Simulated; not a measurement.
# Ba3In2Cl2O5, r2SCAN: a self-consistent calculation at fixed positions

Program: an electronic-structure code (development build), plane waves with its own PAW datasets. The cell is strained, with displaced atoms. It was generated, and needn't be a real material.

## Input

Lengths are in Å, energies in eV and positions fractional. Keys for the starting density, mixing and convergence are left out.

```yaml
crystal:
  lattice:
    - [-0.066559, 4.418182, 0.059636]
    - [4.250029, -0.066559, 0.021571]
    - [2.028261, 2.000327, -12.678062]
  atoms:
    - { symbol: Ba, position: [0.486257, 0.508194, 0.004817] }
    - { symbol: Ba, position: [0.334998, 0.352072, 0.318849] }
    - { symbol: Ba, position: [0.651627, 0.667774, 0.675236] }
    - { symbol: In, position: [0.08782, 0.072853, 0.840929] }
    - { symbol: In, position: [0.918301, 0.917879, 0.159739] }
    - { symbol: Cl, position: [0.197718, 0.21363, 0.590645] }
    - { symbol: Cl, position: [0.793475, 0.793823, 0.415485] }
    - { symbol: O, position: [0.593438, 0.072137, 0.807427] }
    - { symbol: O, position: [0.081415, 0.588283, 0.813231] }
    - { symbol: O, position: [0.399025, 0.887389, 0.193038] }
    - { symbol: O, position: [0.885205, 0.401151, 0.18698] }
    - { symbol: O, position: [0.995544, 0.002609, 0.997329] }
kpoints:
  mp_grid: { grid: [4, 4, 2], shift: [0.5, 0.0, 0.5] }
magnetization:
  spin_polarized: false
scf:
  occupations: { method: cold, width: 0.2981 }
  lower_state_search: "off"
hamiltonian:
  pseudopotentials: { kind: paw }
  xc: r2scan
basis:
  ecutwfc: 500
```

## Result

- Free energy: -34143.6732 eV per cell, -2845.3061 eV per atom (its zero depends on the PAW datasets)
- Energy extrapolated to zero smearing: -34143.6732 eV per cell
- Valence electrons: 100
- k-points at the start of the run: 16
- Spin: not polarised

Electrons near each atom are the smooth valence density's integral over a sphere (radii in Å: Ba 1.40, In 1.40, Cl 1.28, O 0.95). The spheres may overlap, only waves up to 11 Å⁻¹ are summed, and the values aren't ionic charges.

| Atom | Electrons |
|---|---|
| Ba 1 | 7.29 |
| Ba 2 | 7.37 |
| Ba 3 | 7.37 |
| In 4 | 11.61 |
| In 5 | 11.54 |
| Cl 6 | 6.25 |
| Cl 7 | 6.24 |
| O 8 | 5.63 |
| O 9 | 5.66 |
| O 10 | 5.65 |
| O 11 | 5.67 |
| O 12 | 5.73 |

Long-wave Fourier components of the smooth valence density, as its integral over the cell times exp(-iG·r), in electrons:

| h k l | d, Å | Re | Im |
|---|---|---|---|
| 0 0 1 | 12.715 | 17.8 | -0.10 |
| 0 0 2 | 6.357 | -16.8 | -0.71 |
| 1 0 0 | 4.371 | 13.0 | -0.12 |
| 1 0 1 | 4.330 | 13.7 | -0.01 |
| 0 0 3 | 4.238 | -15.8 | 0.50 |
| 0 1 0 | 4.198 | 12.9 | 1.83 |
| 0 1 1 | 4.183 | 13.2 | 1.80 |
| 1 0 -1 | 3.961 | 4.24 | -0.81 |
| 1 0 2 | 3.873 | 6.11 | 0.90 |
| 0 1 -1 | 3.814 | 4.56 | -0.99 |
| 0 1 2 | 3.782 | 3.35 | 0.57 |
| 1 0 -2 | 3.381 | -6.97 | -0.67 |
| 1 0 3 | 3.290 | -6.43 | -0.56 |
| 0 1 -2 | 3.278 | -6.60 | -1.26 |

This state isn't known to be the ground state.
